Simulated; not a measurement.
# Tb2Cu2Sb4, a composed functional: a self-consistent calculation at fixed positions

Program: an electronic-structure code (development build), plane waves with its own PAW datasets. The cell is a crystal's, with a point defect. It was generated, and needn't be a real material.

## Input

Lengths are in Å, energies in eV and positions fractional. Keys for the starting density, mixing and convergence are left out.

```yaml
crystal:
  lattice:
    - [4.218552, 0.011109, 0.025204]
    - [0.011109, 4.260198, -0.084752]
    - [0.058552, -0.19689, 9.680825]
  atoms:
    - { symbol: Tb, position: [0.264651, 0.247014, 0.742051] }
    - { symbol: Tb, position: [0.738728, 0.75375, 0.262141] }
    - { symbol: Cu, position: [0.739802, 0.257529, 0.000521] }
    - { symbol: Sb, position: [0.254601, 0.762405, 0.999779] }
    - { symbol: Sb, position: [0.757262, 0.26912, 0.486043] }
    - { symbol: Sb, position: [0.223577, 0.764973, 0.496057] }
    - { symbol: Cu, position: [0.241336, 0.222675, 0.165811] }
    - { symbol: Sb, position: [0.787935, 0.713589, 0.841976] }
kpoints:
  mp_grid: { grid: [4, 4, 2], shift: [0.0, 0.0, 0.5] }
magnetization:
  spin_polarized: false
scf:
  occupations: { method: fermi_dirac }
  lower_state_search: "off"
hamiltonian:
  pseudopotentials: { kind: paw }
  xc: { exchange: slater, correlation: pbe }
basis:
  ecutwfc: 420
```

## Result

- Free energy: -57470.4564 eV per cell, -7183.8070 eV per atom (its zero depends on the PAW datasets)
- Energy extrapolated to zero smearing: -57469.6199 eV per cell
- Valence electrons: 136
- k-points at the start of the run: 16
- Spin: not polarised

Electrons near each atom are the smooth valence density's integral over a sphere (radii in Å: Tb 1.40, Cu 1.40, Sb 1.40). The spheres may overlap, only waves up to 11 Å⁻¹ are summed, and the values aren't ionic charges.

| Atom | Electrons |
|---|---|
| Tb 1 | 16.97 |
| Tb 2 | 16.90 |
| Cu 3 | 18.62 |
| Sb 4 | 13.37 |
| Sb 5 | 13.19 |
| Sb 6 | 13.19 |
| Cu 7 | 18.51 |
| Sb 8 | 13.44 |

Long-wave Fourier components of the smooth valence density, as the integral over the cell of the density times exp(-iG·r), in electrons:

| h k l | d, Å | Re | Im |
|---|---|---|---|
| 0 0 1 | 9.675 | 19.1 | -5.75 |
| 0 0 2 | 4.837 | 8.99 | -0.57 |
| 0 1 0 | 4.258 | 0.69 | -10.7 |
| 1 0 0 | 4.218 | 2.18 | -0.13 |
| 0 1 -1 | 3.956 | -4.09 | -3.80 |
| 1 0 1 | 3.884 | 4.01 | 3.46 |
| 1 0 -1 | 3.850 | -7.19 | 1.51 |
| 0 1 1 | 3.840 | 4.65 | -12.6 |
| 0 1 -2 | 3.262 | 22.3 | 2.57 |
| 0 0 3 | 3.225 | -13.6 | -2.18 |
| 1 0 2 | 3.199 | -24.0 | 10.8 |
| 1 0 -2 | 3.160 | 26.6 | 7.88 |
| 0 1 2 | 3.134 | -24.0 | -6.12 |
| 1 1 0 | 3.005 | -5.22 | -4.41 |

This state isn't known to be the ground state. Spin polarisation was switched off, and a magnetic state may lie much lower.
